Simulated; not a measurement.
# Y2Te6, a composed functional: a self-consistent calculation at fixed positions

Program: an electronic-structure code (development build), plane waves with its own PAW datasets. The cell is a known structure type with other elements put in, at an estimated volume. It was generated, and needn't be a real material.

## Input

Lengths are in Å, energies in eV and positions fractional. Keys for the starting density, mixing and convergence are left out.

```yaml
crystal:
  lattice:
    - [4.330707, 0.0, 0.0]
    - [2.165353, -12.795593, 0.0]
    - [0.0, 0.0, -4.332226]
  atoms:
    - { symbol: "Y", position: [0.3298, 0.3404, 0.25] }
    - { symbol: "Y", position: [0.6702, 0.6596, 0.75] }
    - { symbol: Te, position: [0.20566, 0.58868, 0.25] }
    - { symbol: Te, position: [0.79434, 0.41132, 0.75] }
    - { symbol: Te, position: [0.92803, 0.14394, 0.25] }
    - { symbol: Te, position: [0.07197, 0.85606, 0.75] }
    - { symbol: Te, position: [0.42816, 0.14368, 0.75] }
    - { symbol: Te, position: [0.57184, 0.85632, 0.25] }
kpoints:
  mp_grid: { grid: [4, 2, 4], shift: [0.5, 0.0, 0.5] }
magnetization:
  spin_polarized: false
scf:
  occupations: { method: methfessel_paxton, width: 0.0332 }
  lower_state_search: "off"
hamiltonian:
  pseudopotentials: { kind: paw }
  xc: { exchange: r2scan, correlation: pbesol }
basis:
  ecutwfc: 500
```

## Result

- Free energy: -49768.1116 eV per cell, -6221.0140 eV per atom (its zero depends on the PAW datasets)
- Energy extrapolated to zero smearing: -49768.1116 eV per cell
- Valence electrons: 118
- k-points at the start of the run: 8
- Spin: not polarised

Electrons near each atom are the smooth valence density's integral over a sphere (radii in Å: Y 1.40, Te 1.40). The spheres may overlap, only waves up to 11 Å⁻¹ are summed, and the values aren't ionic charges.

| Atom | Electrons |
|---|---|
| Y 1 | 8.71 |
| Y 2 | 8.71 |
| Te 3 | 14.25 |
| Te 4 | 14.25 |
| Te 5 | 14.07 |
| Te 6 | 14.07 |
| Te 7 | 14.07 |
| Te 8 | 14.07 |

Long-wave Fourier components of the smooth valence density, as its integral over the cell times exp(-iG·r), in electrons:

| h k l | d, Å | Re | Im |
|---|---|---|---|
| 0 1 0 | 12.796 | 0.75 | 0.00 |
| 0 2 0 | 6.398 | -8.09 | 0.00 |
| 1 0 0 | 4.270 | -0.21 | 0.00 |
| 1 1 0 | 4.270 | -0.21 | 0.00 |
| 0 3 0 | 4.265 | -26.5 | 0.00 |
| 0 1 1 | 4.103 | 0.82 | 0.00 |
| 0 1 -1 | 4.103 | -0.82 | 0.00 |
| 1 2 0 | 3.862 | -3.84 | 0.00 |
| 1 -1 0 | 3.862 | -3.84 | 0.00 |
| 0 2 1 | 3.587 | -8.31 | 0.00 |
| 0 2 -1 | 3.587 | 8.31 | 0.00 |
| 1 3 0 | 3.306 | 13.3 | 0.00 |
| 1 -2 0 | 3.306 | 13.3 | 0.00 |
| 0 4 0 | 3.199 | -54.0 | 0.00 |

This state isn't known to be the ground state.
